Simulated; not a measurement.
# SbPtMn, r2SCAN with spin-orbit coupling: a self-consistent calculation at fixed positions

Program: an electronic-structure code (development build), plane waves with its own PAW datasets. The cell is a known structure type with other elements put in, at an estimated volume. It was generated, and needn't be a real material.

## Input

Lengths are in Å, energies in eV and positions fractional. Keys for the starting density, mixing and convergence are left out.

```yaml
crystal:
  lattice:
    - [0.0, 3.156515, 3.156515]
    - [3.156515, 0.0, 3.156515]
    - [3.156515, 3.156515, 0.0]
  atoms:
    - { symbol: Sb, position: [0.0, 0.0, 0.0] }
    - { symbol: Pt, position: [0.25, 0.25, 0.25] }
    - { symbol: Mn, position: [0.5, 0.5, 0.5] }
kpoints:
  mp_grid: { grid: [5, 5, 5], shift: [0.0, 0.0, 0.0] }
magnetization:
  noncollinear: true
  spin_orbit: true
scf:
  occupations: { method: fermi_dirac }
hamiltonian:
  pseudopotentials: { kind: paw_fr }
  xc: r2scan
basis:
  ecutwfc: 500
```

## Result

- Free energy: -22901.4551 eV per cell, -7633.8184 eV per atom (its zero depends on the PAW datasets)
- Energy extrapolated to zero smearing: -22901.3486 eV per cell
- Valence electrons: 48
- k-points at the start of the run: 10
- Spin: spinor wavefunctions, with every site's spin moment under 0.01 μB

Electrons near each atom are the smooth valence density's integral over a sphere (radii in Å: Sb 1.40, Pt 1.40, Mn 1.40). The spheres may overlap, only waves up to 11 Å⁻¹ are summed, and the values aren't ionic charges.

| Atom | Electrons |
|---|---|
| Sb 1 | 13.11 |
| Pt 2 | 17.09 |
| Mn 3 | 14.15 |

Long-wave Fourier components of the smooth valence density, as its integral over the cell times exp(-iG·r), in electrons:

| h k l | d, Å | Re | Im |
|---|---|---|---|
| 0 1 0 | 3.645 | -1.33 | -12.7 |
| 1 0 0 | 3.645 | -1.33 | -12.7 |
| 1 1 1 | 3.645 | -1.33 | 12.7 |
| 0 0 1 | 3.645 | -1.33 | -12.7 |
| 1 1 0 | 3.156 | 8.55 | 0.00 |
| 0 1 1 | 3.156 | 8.55 | 0.00 |
| 1 0 1 | 3.156 | 8.55 | 0.00 |
| 0 1 -1 | 2.232 | 22.5 | 0.00 |
| 1 0 -1 | 2.232 | 22.5 | 0.00 |
| 1 2 1 | 2.232 | 22.5 | 0.00 |
| 1 -1 0 | 2.232 | 22.5 | 0.00 |
| 2 1 1 | 2.232 | 22.5 | 0.00 |
| 1 1 2 | 2.232 | 22.5 | 0.00 |
| 2 2 1 | 1.903 | -1.67 | -5.67 |

A later search on this cell and these settings reached a state 1132 meV per atom lower, so the state above isn't the ground state.
